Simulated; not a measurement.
# Sb4Nb2, PBEsol: a self-consistent calculation at fixed positions

Program: an electronic-structure code (development build), plane waves with its own PAW datasets. The cell matches entry 2310580 of the Crystallography Open Database, at 0.977 times its volume per atom.

## Input

Lengths are in Å, energies in eV and positions fractional. Keys for the starting density, mixing and convergence are left out.

```yaml
crystal:
  lattice:
    - [5.07933685, 1.80170363, 0.0]
    - [5.07933685, -1.80170363, 0.0]
    - [4.14255414, 0.0, -7.15491491]
  atoms:
    - { symbol: Sb, position: [0.142, 0.142, 0.973] }
    - { symbol: Sb, position: [0.858, 0.858, 0.027] }
    - { symbol: Nb, position: [0.843, 0.843, 0.696] }
    - { symbol: Nb, position: [0.157, 0.157, 0.304] }
    - { symbol: Sb, position: [0.596, 0.596, 0.607] }
    - { symbol: Sb, position: [0.404, 0.404, 0.393] }
kpoints:
  mp_grid: { grid: [5, 5, 3], shift: [0.5, 0.5, 0.5] }
magnetization:
  spin_polarized: false
scf:
  occupations: { method: fermi_dirac, width: 0.0858 }
  lower_state_search: "off"
hamiltonian:
  pseudopotentials: { kind: paw }
  xc: pbesol
basis:
  ecutwfc: 420
```

## Result

- Free energy: -34625.1160 eV per cell, -5770.8527 eV per atom (its zero depends on the PAW datasets)
- Energy extrapolated to zero smearing: -34625.1026 eV per cell
- Valence electrons: 86
- k-points at the start of the run: 24
- Spin: not polarised

Electrons near each atom are the smooth valence density's integral over a sphere (radii in Å: Sb 1.40, Nb 1.40). The spheres may overlap, only waves up to 11 Å⁻¹ are summed, and the values aren't ionic charges.

| Atom | Electrons |
|---|---|
| Sb 1 | 13.32 |
| Sb 2 | 13.32 |
| Nb 3 | 11.39 |
| Nb 4 | 11.39 |
| Sb 5 | 13.26 |
| Sb 6 | 13.26 |

Long-wave Fourier components of the smooth valence density, as its integral over the cell times exp(-iG·r), in electrons:

| h k l | d, Å | Re | Im |
|---|---|---|---|
| 0 0 1 | 7.155 | -2.16 | 0.00 |
| 1 1 1 | 5.036 | -8.65 | 0.00 |
| 1 1 0 | 4.396 | -4.08 | 0.00 |
| 1 1 2 | 3.888 | 0.20 | 0.00 |
| 0 0 2 | 3.578 | 11.0 | 0.00 |
| 0 1 0 | 3.334 | 4.55 | 0.00 |
| 1 0 0 | 3.334 | 4.55 | 0.00 |
| 0 1 1 | 3.269 | 5.36 | 0.00 |
| 1 0 1 | 3.269 | 5.36 | 0.00 |
| 1 1 -1 | 3.114 | -8.58 | 0.00 |
| 0 1 -1 | 2.824 | 32.7 | 0.00 |
| 1 0 -1 | 2.824 | 32.7 | 0.00 |
| 1 1 3 | 2.753 | 23.0 | 0.00 |
| 0 1 2 | 2.709 | 20.9 | 0.00 |

This state isn't known to be the ground state.
